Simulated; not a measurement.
# Ge4Pt4Se4, a composed functional: a self-consistent calculation at fixed positions

Program: an electronic-structure code (development build), plane waves with its own PAW datasets. The cell is a known structure type with other elements put in, at an estimated volume, with no exact symmetry. It was generated, and needn't be a real material. It carries a charge of +2 e.

## Input

Lengths are in Å, energies in eV and positions fractional. Keys for the starting density, mixing and convergence are left out.

```yaml
crystal:
  lattice:
    - [6.19376672, -0.00624002, -0.00748682]
    - [-0.00629944, 6.37545751, 0.06711851]
    - [-0.00745862, 0.06623427, 5.97075038]
  atoms:
    - { symbol: Ge, position: [0.353825, 0.195851, 0.57972] }
    - { symbol: Ge, position: [0.575202, 0.854863, 0.163562] }
    - { symbol: Ge, position: [0.144944, 0.191566, 0.058387] }
    - { symbol: Ge, position: [0.902728, 0.902538, 0.627527] }
    - { symbol: Pt, position: [0.984762, 0.782785, 0.985084] }
    - { symbol: Pt, position: [0.96478, 0.302754, 0.485728] }
    - { symbol: Pt, position: [0.476338, 0.714934, 0.529102] }
    - { symbol: Pt, position: [0.479423, 0.292918, 0.017247] }
    - { symbol: Se, position: [0.604777, 0.382521, 0.347648] }
    - { symbol: Se, position: [0.416295, 0.654892, 0.917774] }
    - { symbol: Se, position: [0.865536, 0.28348, 0.87628] }
    - { symbol: Se, position: [0.149129, 0.631543, 0.336022] }
kpoints:
  mp_grid: { grid: [3, 3, 3], shift: [0.0, 0.0, 0.0] }
magnetization:
  spin_polarized: false
scf:
  occupations: { method: fermi_dirac, width: 0.1028 }
  lower_state_search: "off"
hamiltonian:
  pseudopotentials: { kind: paw }
  xc: { exchange: pbe, correlation: none }
total_charge: 2
basis:
  ecutwfc: 420
```

## Result

- Free energy: -88299.2050 eV per cell, -7358.2671 eV per atom (its zero depends on the PAW datasets)
- Energy extrapolated to zero smearing: -88299.1010 eV per cell
- Valence electrons: 190
- k-points at the start of the run: 14
- Spin: not polarised

Electrons near each atom are the smooth valence density's integral over a sphere (radii in Å: Ge 1.40, Pt 1.40, Se 1.40). The spheres may overlap, only waves up to 11 Å⁻¹ are summed, and the values aren't ionic charges.

| Atom | Electrons |
|---|---|
| Ge 1 | 12.72 |
| Ge 2 | 13.00 |
| Ge 3 | 13.39 |
| Ge 4 | 12.75 |
| Pt 5 | 16.86 |
| Pt 6 | 17.02 |
| Pt 7 | 17.06 |
| Pt 8 | 17.38 |
| Se 9 | 15.48 |
| Se 10 | 15.35 |
| Se 11 | 15.33 |
| Se 12 | 15.10 |

Long-wave Fourier components of the smooth valence density, as the integral over the cell of the density times exp(-iG·r), in electrons:

| h k l | d, Å | Re | Im |
|---|---|---|---|
| 0 1 0 | 6.374 | -14.4 | -6.91 |
| 1 0 0 | 6.194 | -6.60 | -5.59 |
| 0 0 1 | 5.970 | 5.65 | -5.80 |
| 1 -1 0 | 4.447 | 8.63 | 12.7 |
| 1 1 0 | 4.438 | 18.8 | -1.85 |
| 0 1 1 | 4.405 | 8.68 | 11.4 |
| 0 1 -1 | 4.311 | 3.47 | -11.4 |
| 1 0 -1 | 4.303 | 4.20 | -12.6 |
| 1 0 1 | 4.293 | -5.55 | 9.15 |
| 1 -1 -1 | 3.595 | 14.2 | -19.9 |
| 1 1 1 | 3.584 | 8.35 | 17.3 |
| 1 1 -1 | 3.539 | -2.91 | 2.64 |
| 1 -1 1 | 3.538 | 2.75 | 1.14 |
| 0 2 0 | 3.187 | -68.0 | 12.7 |

This state isn't known to be the ground state.
